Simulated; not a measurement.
# Ir2O4, PBE0: a self-consistent calculation at fixed positions

Program: an electronic-structure code (development build), plane waves with its own PAW datasets. The cell is a known structure type with other elements put in, at an estimated volume. It was generated, and needn't be a real material.

## Input

Lengths are in Å, energies in eV and positions fractional. Keys for the starting density, mixing and convergence are left out.

```yaml
crystal:
  lattice:
    - [4.546044, 0.0, 0.0]
    - [0.0, 4.546044, 0.0]
    - [0.0, 0.0, 3.143015]
  atoms:
    - { symbol: Ir, position: [0.0, 0.0, 0.0] }
    - { symbol: Ir, position: [0.5, 0.5, 0.5] }
    - { symbol: O, position: [0.3056, 0.3056, 0.0] }
    - { symbol: O, position: [0.1944, 0.8056, 0.5] }
    - { symbol: O, position: [0.6944, 0.6944, 0.0] }
    - { symbol: O, position: [0.8056, 0.1944, 0.5] }
kpoints:
  mp_grid: { grid: [3, 3, 4], shift: [0, 0, 0] }
magnetization:
  spin_polarized: false
scf:
  occupations: { method: fermi_dirac }
hamiltonian:
  pseudopotentials: { kind: paw }
  xc: pbe0
basis:
  ecutwfc: 420
```

## Result

The hybrid ran on the mesh above. Its free energy and density were then corrected to a 4×4×6 mesh, by adding the change that a PBE run showed between the two meshes.

- Free energy: -26131.9072 eV per cell, -4355.3179 eV per atom (its zero depends on the PAW datasets)
- Valence electrons: 58
- k-points at the start of the run: 9
- Spin: not polarised

Electrons near each atom are the smooth valence density's integral over a sphere (radii in Å: Ir 1.40, O 0.95). The spheres may overlap, only waves up to 11 Å⁻¹ are summed, and the values aren't ionic charges.

| Atom | Electrons |
|---|---|
| Ir 1 | 16.49 |
| Ir 2 | 16.49 |
| O 3 | 5.79 |
| O 4 | 5.79 |
| O 5 | 5.79 |
| O 6 | 5.79 |

Long-wave Fourier components of the smooth valence density, as its integral over the cell times exp(-iG·r), in electrons:

| h k l | d, Å | Re | Im |
|---|---|---|---|
| 1 1 0 | 3.215 | 22.8 | 0.00 |
| 1 -1 0 | 3.215 | 22.8 | 0.00 |
| 0 1 1 | 2.585 | 11.2 | 0.00 |
| 0 1 -1 | 2.585 | 11.2 | 0.00 |
| 1 0 1 | 2.585 | 11.2 | 0.00 |
| 1 0 -1 | 2.585 | 11.2 | 0.00 |
| 0 2 0 | 2.273 | 3.42 | 0.00 |
| 2 0 0 | 2.273 | 3.42 | 0.00 |
| 1 1 1 | 2.247 | -12.1 | 0.00 |
| 1 1 -1 | 2.247 | -12.1 | 0.00 |
| 1 -1 1 | 2.247 | 12.1 | 0.00 |
| 1 -1 -1 | 2.247 | 12.1 | 0.00 |
| 1 2 0 | 2.033 | 7.46 | 0.00 |
| 1 -2 0 | 2.033 | -7.46 | 0.00 |

This state isn't known to be the ground state.
